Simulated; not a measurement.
# Te2Ni2, PBE: a self-consistent calculation at fixed positions

Program: an electronic-structure code (development build), plane waves with its own PAW datasets. The cell is a known structure type with other elements put in, then strained and with its atoms displaced. It was generated, and needn't be a real material.

## Input

Lengths are in Å, energies in eV and positions fractional. Keys for the starting density, mixing and convergence are left out.

```yaml
crystal:
  lattice:
    - [4.012091, -0.057074, -0.033822]
    - [-2.055473, 3.507279, 0.030331]
    - [-0.04641, 0.021263, 5.547147]
  atoms:
    - { symbol: Te, position: [0.343406, 0.740089, 0.331634] }
    - { symbol: Te, position: [0.651316, 0.23731, 0.735064] }
    - { symbol: Ni, position: [0.180263, 0.041257, 0.006685] }
    - { symbol: Ni, position: [0.975842, 0.021499, 0.527635] }
kpoints:
  mp_grid: { grid: [5, 5, 3], shift: [0.0, 0.0, 0.5] }
magnetization:
  spin_polarized: false
scf:
  occupations: { method: fermi_dirac }
  lower_state_search: "off"
hamiltonian:
  pseudopotentials: { kind: paw }
  xc: pbe
basis:
  ecutwfc: 420
```

## Result

- Free energy: -25638.2237 eV per cell, -6409.5559 eV per atom (its zero depends on the PAW datasets)
- Energy extrapolated to zero smearing: -25638.1814 eV per cell
- Valence electrons: 68
- k-points at the start of the run: 38
- Spin: not polarised

Electrons near each atom are the smooth valence density's integral over a sphere (radii in Å: Te 1.40, Ni 1.38). The spheres may overlap, only waves up to 11 Å⁻¹ are summed, and the values aren't ionic charges.

| Atom | Electrons |
|---|---|
| Te 1 | 14.27 |
| Te 2 | 14.43 |
| Ni 3 | 17.70 |
| Ni 4 | 18.08 |

Long-wave Fourier components of the smooth valence density, as its integral over the cell times exp(-iG·r), in electrons:

| h k l | d, Å | Re | Im |
|---|---|---|---|
| 0 0 1 | 5.546 | -7.53 | 3.81 |
| 1 -1 0 | 3.518 | 5.82 | -6.13 |
| 0 1 0 | 3.478 | 28.6 | -5.65 |
| 1 0 0 | 3.432 | 8.56 | -11.1 |
| 1 -1 -1 | 2.995 | -8.41 | -17.1 |
| 0 1 1 | 2.956 | 17.5 | -2.31 |
| 1 -1 1 | 2.946 | 8.63 | -16.1 |
| 0 1 -1 | 2.937 | -17.2 | -8.29 |
| 1 0 -1 | 2.933 | 10.4 | -12.4 |
| 1 0 1 | 2.905 | -19.3 | -9.99 |
| 0 0 2 | 2.773 | 12.3 | 0.29 |
| 1 -1 -2 | 2.197 | 29.6 | 3.42 |
| 0 1 2 | 2.176 | 13.2 | -6.31 |
| 1 0 -2 | 2.168 | 15.2 | -4.38 |

This state isn't known to be the ground state.
